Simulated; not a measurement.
# Mn4Sn2, r2SCAN: a self-consistent calculation at fixed positions

Program: an electronic-structure code (development build), plane waves with its own PAW datasets. The cell is strained, with displaced atoms. It was generated, and needn't be a real material.

## Input

Lengths are in Å, energies in eV and positions fractional. Keys for the starting density, mixing and convergence are left out.

```yaml
crystal:
  lattice:
    - [2.070512, 3.850087, -0.050103]
    - [-2.24095, 3.948489, 0.147553]
    - [-0.245585, 0.069906, 5.479395]
  atoms:
    - { symbol: Mn, position: [0.289071, 0.330627, 0.722828] }
    - { symbol: Mn, position: [0.652525, 0.679961, 0.259191] }
    - { symbol: Mn, position: [0.963671, 0.99598, 0.026518] }
    - { symbol: Mn, position: [0.022868, 0.011574, 0.479973] }
    - { symbol: Sn, position: [0.305882, 0.375611, 0.246365] }
    - { symbol: Sn, position: [0.690851, 0.672848, 0.744726] }
kpoints:
  mp_grid: { grid: [5, 5, 4], shift: [0.5, 0.5, 0.0] }
magnetization:
  spin_polarized: false
scf:
  occupations: { method: gaussian, width: 0.0616 }
  lower_state_search: "off"
hamiltonian:
  pseudopotentials: { kind: paw }
  xc: r2scan
basis:
  ecutwfc: 500
```

## Result

- Free energy: -27686.2928 eV per cell, -4614.3821 eV per atom (its zero depends on the PAW datasets)
- Energy extrapolated to zero smearing: -27686.2796 eV per cell
- Valence electrons: 88
- k-points at the start of the run: 51
- Spin: not polarised

Electrons near each atom are the smooth valence density's integral over a sphere (radii in Å: Mn 1.40, Sn 1.40). The spheres may overlap, only waves up to 11 Å⁻¹ are summed, and the values aren't ionic charges.

| Atom | Electrons |
|---|---|
| Mn 1 | 14.80 |
| Mn 2 | 14.73 |
| Mn 3 | 14.46 |
| Mn 4 | 14.48 |
| Sn 5 | 12.64 |
| Sn 6 | 12.64 |

Long-wave Fourier components of the smooth valence density, as its integral over the cell times exp(-iG·r), in electrons:

| h k l | d, Å | Re | Im |
|---|---|---|---|
| 0 0 1 | 5.461 | -3.22 | -4.04 |
| 1 1 0 | 3.896 | -2.09 | -0.29 |
| 0 1 0 | 3.832 | 1.32 | 1.58 |
| 1 0 0 | 3.695 | 6.63 | -0.91 |
| 0 1 1 | 3.280 | 6.59 | 0.09 |
| 1 1 1 | 3.205 | -0.59 | -2.95 |
| 1 0 -1 | 3.160 | -2.78 | 4.40 |
| 1 1 -1 | 3.139 | 3.87 | 12.2 |
| 0 1 -1 | 3.011 | -4.35 | 3.29 |
| 1 0 1 | 2.970 | 4.06 | 4.97 |
| 0 0 2 | 2.731 | -15.3 | -3.80 |
| 0 1 2 | 2.326 | 28.4 | -1.47 |
| 1 0 -2 | 2.269 | 29.3 | 1.79 |
| 1 2 0 | 2.266 | 44.2 | -1.65 |

This state isn't known to be the ground state.
